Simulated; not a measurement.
# Ca2CrO4, a composed functional: a self-consistent calculation at fixed positions

Program: an electronic-structure code (development build), plane waves with its own PAW datasets. The cell is a known structure type with other elements put in, at an estimated volume. It was generated, and needn't be a real material.

## Input

Lengths are in Å, energies in eV and positions fractional. Keys for the starting density, mixing and convergence are left out.

```yaml
crystal:
  lattice:
    - [0.0, 3.70194251, 0.0]
    - [3.70194251, 0.0, 0.0]
    - [1.85097076, 1.85097076, -6.07363339]
  atoms:
    - { symbol: Ca, position: [0.3538, 0.3538, 0.2924] }
    - { symbol: Ca, position: [0.6462, 0.6462, 0.7076] }
    - { symbol: Cr, position: [0.0, 0.0, 0.0] }
    - { symbol: O, position: [0.5, 0.0, 0.0] }
    - { symbol: O, position: [0.0, 0.5, 0.0] }
    - { symbol: O, position: [0.163, 0.163, 0.674] }
    - { symbol: O, position: [0.837, 0.837, 0.326] }
kpoints:
  mp_grid: { grid: [5, 5, 3], shift: [0.5, 0.5, 0.5] }
magnetization:
  spin_polarized: false
scf:
  occupations: { method: gaussian, width: 0.1198 }
  lower_state_search: "off"
hamiltonian:
  pseudopotentials: { kind: paw }
  xc: { exchange: r2scan, correlation: pbesol }
basis:
  ecutwfc: 500
```

## Result

- Free energy: -9325.2043 eV per cell, -1332.1720 eV per atom (its zero depends on the PAW datasets)
- Energy extrapolated to zero smearing: -9325.1877 eV per cell
- Valence electrons: 58
- k-points at the start of the run: 24
- Spin: not polarised

Electrons near each atom are the smooth valence density's integral over a sphere (radii in Å: Ca 1.40, Cr 1.40, O 0.95). The spheres may overlap, only waves up to 11 Å⁻¹ are summed, and the values aren't ionic charges.

| Atom | Electrons |
|---|---|
| Ca 1 | 8.46 |
| Ca 2 | 8.46 |
| Cr 3 | 14.99 |
| O 4 | 5.83 |
| O 5 | 5.83 |
| O 6 | 5.70 |
| O 7 | 5.70 |

Long-wave Fourier components of the smooth valence density, as its integral over the cell times exp(-iG·r), in electrons:

| h k l | d, Å | Re | Im |
|---|---|---|---|
| 0 0 1 | 6.074 | 14.0 | 0.00 |
| 0 1 0 | 3.541 | 7.61 | 0.00 |
| 1 0 0 | 3.541 | 7.61 | 0.00 |
| 0 1 1 | 3.541 | 7.61 | 0.00 |
| 1 0 1 | 3.541 | 7.61 | 0.00 |
| 0 0 2 | 3.037 | 3.23 | 0.00 |
| 0 1 2 | 2.732 | 9.64 | 0.00 |
| 0 1 -1 | 2.732 | 9.64 | 0.00 |
| 1 0 2 | 2.732 | 9.64 | 0.00 |
| 1 0 -1 | 2.732 | 9.64 | 0.00 |
| 1 -1 0 | 2.618 | 18.4 | 0.00 |
| 1 1 1 | 2.618 | 18.4 | 0.00 |
| 1 1 0 | 2.404 | -5.72 | 0.00 |
| 1 1 2 | 2.404 | -5.72 | 0.00 |

This state isn't known to be the ground state.
